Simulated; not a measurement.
# Pb2Re2I4Br2, a composed functional +U: a self-consistent calculation at fixed positions

Program: an electronic-structure code (development build), plane waves with its own PAW datasets. The cell is a known structure type with other elements put in, at an estimated volume. It was generated, and needn't be a real material.

## Input

Lengths are in Å, energies in eV and positions fractional. Keys for the starting density, mixing and convergence are left out.

```yaml
crystal:
  lattice:
    - [5.443043, 0.0, 0.0]
    - [0.0, 14.689971, 0.0]
    - [-0.197053, 0.0, 4.945013]
  atoms:
    - { symbol: Pb, position: [0.0, 0.0, 0.5] }
    - { symbol: Pb, position: [0.0, 0.5, 0.5] }
    - { symbol: Re, position: [0.35556, 0.25, 0.48626] }
    - { symbol: Re, position: [0.64444, 0.75, 0.51374] }
    - { symbol: I, position: [0.99848, 0.14368, 0.00569] }
    - { symbol: I, position: [0.00152, 0.64368, 0.99431] }
    - { symbol: I, position: [0.00152, 0.85632, 0.99431] }
    - { symbol: I, position: [0.99848, 0.35632, 0.00569] }
    - { symbol: Br, position: [0.5, 0.0, 0.5] }
    - { symbol: Br, position: [0.5, 0.5, 0.5] }
kpoints:
  mp_grid: { grid: [4, 2, 4], shift: [0.5, 0.5, 0.0] }
magnetization:
  spin_polarized: false
scf:
  occupations: { method: fermi_dirac }
  lower_state_search: "off"
hamiltonian:
  pseudopotentials: { kind: paw }
  xc: { exchange: r2scan, correlation: pbe }
  hubbard:
    projectors: all-electron-ortho-atomic
    sites: [{ species: Re, l: d, u: 4.39, j: 0.8 }]
basis:
  ecutwfc: 500
```

## Result

- Free energy: -81274.1207 eV per cell, -8127.4121 eV per atom (its zero depends on the PAW datasets)
- Energy extrapolated to zero smearing: -81274.1023 eV per cell
- Valence electrons: 140
- k-points at the start of the run: 8
- Spin: not polarised

Electrons near each atom are the smooth valence density's integral over a sphere (radii in Å: Pb 1.40, Re 1.40, I 1.40, Br 1.40). The spheres may overlap, only waves up to 11 Å⁻¹ are summed, and the values aren't ionic charges.

| Atom | Electrons |
|---|---|
| Pb 1 | 11.87 |
| Pb 2 | 11.87 |
| Re 3 | 13.03 |
| Re 4 | 13.03 |
| I 5 | 15.09 |
| I 6 | 15.09 |
| I 7 | 15.09 |
| I 8 | 15.09 |
| Br 9 | 6.17 |
| Br 10 | 6.17 |

Eigenvalues of the Hubbard occupation matrices (for one spin):

- Re 3 5d: 0.02 0.04 0.99 0.99 0.99
- Re 4 5d: 0.02 0.04 0.99 0.99 0.99

Long-wave Fourier components of the smooth valence density, as its integral over the cell times exp(-iG·r), in electrons:

| h k l | d, Å | Re | Im |
|---|---|---|---|
| 0 2 0 | 7.345 | -4.12 | 0.00 |
| 1 0 0 | 5.439 | 53.3 | 0.00 |
| 1 1 0 | 5.100 | -18.4 | 0.00 |
| 1 -1 0 | 5.100 | 18.4 | 0.00 |
| 0 0 1 | 4.945 | 0.48 | 0.00 |
| 0 1 1 | 4.687 | -3.57 | 0.00 |
| 0 1 -1 | 4.687 | 3.57 | 0.00 |
| 1 2 0 | 4.371 | 11.8 | 0.00 |
| 1 -2 0 | 4.371 | 11.8 | 0.00 |
| 0 2 1 | 4.102 | -18.4 | 0.00 |
| 0 2 -1 | 4.102 | -18.4 | 0.00 |
| 1 0 -1 | 3.733 | 51.1 | 0.00 |
| 0 4 0 | 3.672 | 3.16 | 0.00 |
| 1 3 0 | 3.639 | 15.6 | 0.00 |

This state isn't known to be the ground state.
